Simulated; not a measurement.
# Os2Mo6, a composed functional: a self-consistent calculation at fixed positions

Program: an electronic-structure code (development build), plane waves with its own PAW datasets. The cell matches entry 1538575 of the Crystallography Open Database, at 1.039 times its volume per atom.

## Input

Lengths are in Å, energies in eV and positions fractional. Keys for the starting density, mixing and convergence are left out.

```yaml
crystal:
  lattice:
    - [5.0314091, 0.0, 0.0]
    - [0.0, 5.0314091, 0.0]
    - [0.0, 0.0, 5.0314091]
  atoms:
    - { symbol: Os, position: [0.0, 0.0, 0.0] }
    - { symbol: Os, position: [0.5, 0.5, 0.5] }
    - { symbol: Mo, position: [0.25, 0.0, 0.5] }
    - { symbol: Mo, position: [0.5, 0.75, 0.0] }
    - { symbol: Mo, position: [0.75, 0.0, 0.5] }
    - { symbol: Mo, position: [0.5, 0.25, 0.0] }
    - { symbol: Mo, position: [0.0, 0.5, 0.75] }
    - { symbol: Mo, position: [0.0, 0.5, 0.25] }
kpoints:
  mp_grid: { grid: [4, 4, 4], shift: [0.0, 0.0, 0.0] }
magnetization:
  spin_polarized: false
scf:
  occupations: { method: fermi_dirac, width: 0.0154 }
  lower_state_search: "off"
hamiltonian:
  pseudopotentials: { kind: paw }
  xc: { exchange: { rpbe: 0.68, rpw86: 0.32 }, correlation: pbe }
basis:
  ecutwfc: 420
```

## Result

- Free energy: -52678.2454 eV per cell, -6584.7807 eV per atom (its zero depends on the PAW datasets)
- Energy extrapolated to zero smearing: -52678.2412 eV per cell
- Valence electrons: 116
- k-points at the start of the run: 10
- Spin: not polarised

Electrons near each atom are the smooth valence density's integral over a sphere (radii in Å: Os 1.40, Mo 1.40). The spheres may overlap, only waves up to 11 Å⁻¹ are summed, and the values aren't ionic charges.

| Atom | Electrons |
|---|---|
| Os 1 | 14.95 |
| Os 2 | 14.95 |
| Mo 3 | 12.81 |
| Mo 4 | 12.81 |
| Mo 5 | 12.81 |
| Mo 6 | 12.81 |
| Mo 7 | 12.81 |
| Mo 8 | 12.81 |

Long-wave Fourier components of the smooth valence density, as its integral over the cell times exp(-iG·r), in electrons:

| h k l | d, Å | Re | Im |
|---|---|---|---|
| 0 1 1 | 3.558 | 3.08 | 0.00 |
| 0 1 -1 | 3.558 | 3.08 | 0.00 |
| 1 0 1 | 3.558 | 3.08 | 0.00 |
| 1 0 -1 | 3.558 | 3.08 | 0.00 |
| 1 1 0 | 3.558 | 3.08 | 0.00 |
| 1 -1 0 | 3.558 | 3.08 | 0.00 |
| 0 0 2 | 2.516 | 27.3 | 0.00 |
| 0 2 0 | 2.516 | 27.3 | 0.00 |
| 2 0 0 | 2.516 | 27.3 | 0.00 |
| 0 1 2 | 2.250 | 21.1 | 0.00 |
| 0 1 -2 | 2.250 | 21.1 | 0.00 |
| 0 2 1 | 2.250 | -21.1 | 0.00 |
| 0 2 -1 | 2.250 | -21.1 | 0.00 |
| 1 0 2 | 2.250 | -21.1 | 0.00 |

This state isn't known to be the ground state.
